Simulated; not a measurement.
# Ag4Fe2Si4, r2SCAN: a self-consistent calculation at fixed positions

Program: an electronic-structure code (development build), plane waves with its own PAW datasets. The cell is a known structure type with other elements put in, at an estimated volume. It was generated, and needn't be a real material.

## Input

Lengths are in Å, energies in eV and positions fractional. Keys for the starting density, mixing and convergence are left out.

```yaml
crystal:
  lattice:
    - [3.668324, 0.0, 0.0]
    - [0.0, 7.269629, 0.0]
    - [-1.759359, 0.0, 5.711803]
  atoms:
    - { symbol: Ag, position: [0.6297, 0.1511, 0.4081] }
    - { symbol: Ag, position: [0.3703, 0.6511, 0.0919] }
    - { symbol: Ag, position: [0.3703, 0.8489, 0.5919] }
    - { symbol: Ag, position: [0.6297, 0.3489, 0.9081] }
    - { symbol: Fe, position: [0.0, 0.0, 0.0] }
    - { symbol: Fe, position: [0.0, 0.5, 0.5] }
    - { symbol: Si, position: [0.2014, 0.3705, 0.2338] }
    - { symbol: Si, position: [0.7986, 0.8705, 0.2662] }
    - { symbol: Si, position: [0.7986, 0.6295, 0.7662] }
    - { symbol: Si, position: [0.2014, 0.1295, 0.7338] }
kpoints:
  mp_grid: { grid: [5, 3, 3], shift: [0.5, 0.5, 0.0] }
magnetization:
  spin_polarized: false
scf:
  occupations: { method: fermi_dirac }
  lower_state_search: "off"
hamiltonian:
  pseudopotentials: { kind: paw }
  xc: r2scan
basis:
  ecutwfc: 500
```

## Result

- Free energy: -41933.7081 eV per cell, -4193.3708 eV per atom (its zero depends on the PAW datasets)
- Energy extrapolated to zero smearing: -41933.5942 eV per cell
- Valence electrons: 124
- k-points at the start of the run: 16
- Spin: not polarised

Electrons near each atom are the smooth valence density's integral over a sphere (radii in Å: Ag 1.40, Fe 1.40, Si 1.40). The spheres may overlap, only waves up to 11 Å⁻¹ are summed, and the values aren't ionic charges.

| Atom | Electrons |
|---|---|
| Ag 1 | 18.47 |
| Ag 2 | 18.47 |
| Ag 3 | 18.47 |
| Ag 4 | 18.47 |
| Fe 5 | 15.83 |
| Fe 6 | 15.83 |
| Si 7 | 3.81 |
| Si 8 | 3.81 |
| Si 9 | 3.81 |
| Si 10 | 3.81 |

Long-wave Fourier components of the smooth valence density, as its integral over the cell times exp(-iG·r), in electrons:

| h k l | d, Å | Re | Im |
|---|---|---|---|
| 0 1 1 | 4.491 | -3.67 | 0.00 |
| 0 1 -1 | 4.491 | -3.67 | 0.00 |
| 0 2 0 | 3.635 | 6.65 | 0.00 |
| 1 0 0 | 3.506 | -11.3 | 0.00 |
| 1 1 0 | 3.158 | 27.5 | 0.00 |
| 1 -1 0 | 3.158 | -27.5 | 0.00 |
| 1 1 -1 | 3.138 | 25.7 | 0.00 |
| 1 -1 -1 | 3.138 | 25.7 | 0.00 |
| 0 2 1 | 3.067 | -22.0 | 0.00 |
| 0 2 -1 | 3.067 | 22.0 | 0.00 |
| 0 0 2 | 2.856 | 38.3 | 0.00 |
| 0 1 2 | 2.658 | 33.7 | 0.00 |
| 0 1 -2 | 2.658 | -33.7 | 0.00 |
| 1 0 -2 | 2.625 | 38.1 | 0.00 |

This state isn't known to be the ground state.
